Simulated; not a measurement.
# Ba2Hg2Ge2Se8, r2SCAN: a self-consistent calculation at fixed positions

Program: an electronic-structure code (development build), plane waves with its own PAW datasets. The cell is a slab in vacuum. It was generated, and needn't be a real material.

## Input

Lengths are in Å, energies in eV and positions fractional. Keys for the starting density, mixing and convergence are left out.

```yaml
crystal:
  lattice:
    - [6.184349, 0.0, 0.0]
    - [0.049135, 10.804966, 0.0]
    - [0.0, 0.0, 15.732559]
  atoms:
    - { symbol: Ba, position: [0.572687, 0.004151, 0.330664] }
    - { symbol: Ba, position: [0.579717, 0.465988, 0.326897] }
    - { symbol: Hg, position: [0.051412, 0.747761, 0.164229] }
    - { symbol: Hg, position: [0.536917, 0.237703, 0.058622] }
    - { symbol: Ge, position: [0.595509, 0.752603, 0.063268] }
    - { symbol: Ge, position: [0.004268, 0.25571, 0.220013] }
    - { symbol: Se, position: [0.067541, 0.420716, 0.281509] }
    - { symbol: Se, position: [0.787203, 0.576719, 0.146253] }
    - { symbol: Se, position: [0.105106, 0.12181, 0.300801] }
    - { symbol: Se, position: [0.739602, 0.897235, 0.122171] }
    - { symbol: Se, position: [0.353493, 0.734571, 0.283738] }
    - { symbol: Se, position: [0.629496, 0.228246, 0.206666] }
    - { symbol: Se, position: [0.271377, 0.781322, 0.023827] }
    - { symbol: Se, position: [0.115027, 0.248973, 0.073779] }
kpoints:
  mp_grid: { grid: [3, 2, 1], shift: [0.0, 0.5, 0.0] }
magnetization:
  spin_polarized: false
scf:
  occupations: { method: cold, width: 0.0345 }
  lower_state_search: "off"
hamiltonian:
  pseudopotentials: { kind: paw }
  xc: r2scan
basis:
  ecutwfc: 500
```

## Result

- Free energy: -92018.8801 eV per cell, -6572.7772 eV per atom (its zero depends on the PAW datasets)
- Energy extrapolated to zero smearing: -92018.8801 eV per cell
- Valence electrons: 216
- k-points at the start of the run: 3
- Spin: not polarised

Electrons near each atom are the smooth valence density's integral over a sphere (radii in Å: Ba 1.40, Hg 1.40, Ge 1.40, Se 1.40). The spheres may overlap, only waves up to 11 Å⁻¹ are summed, and the values aren't ionic charges.

| Atom | Electrons |
|---|---|
| Ba 1 | 7.32 |
| Ba 2 | 7.34 |
| Hg 3 | 18.69 |
| Hg 4 | 18.55 |
| Ge 5 | 13.53 |
| Ge 6 | 13.94 |
| Se 7 | 15.39 |
| Se 8 | 15.00 |
| Se 9 | 15.44 |
| Se 10 | 15.36 |
| Se 11 | 14.97 |
| Se 12 | 15.28 |
| Se 13 | 15.21 |
| Se 14 | 14.96 |

Long-wave Fourier components of the smooth valence density, as its integral over the cell times exp(-iG·r), in electrons:

| h k l | d, Å | Re | Im |
|---|---|---|---|
| 0 0 1 | 15.733 | 78.4 | -153 |
| 0 1 0 | 10.805 | 1.01 | -3.68 |
| 0 1 1 | 8.907 | -4.92 | 16.3 |
| 0 1 -1 | 8.907 | 14.4 | 8.35 |
| 0 0 2 | 7.866 | -40.1 | -61.8 |
| 0 1 2 | 6.359 | 24.0 | 16.3 |
| 0 1 -2 | 6.359 | -1.15 | 17.7 |
| 1 0 0 | 6.184 | 6.56 | -0.10 |
| 1 0 1 | 5.756 | -2.65 | -7.77 |
| 1 0 -1 | 5.756 | -10.3 | 27.0 |
| 0 2 0 | 5.402 | -79.4 | -1.12 |
| 1 1 0 | 5.378 | -4.85 | -14.7 |
| 1 -1 0 | 5.357 | -15.2 | 10.5 |
| 0 0 3 | 5.244 | 12.6 | -10.4 |

This state isn't known to be the ground state.
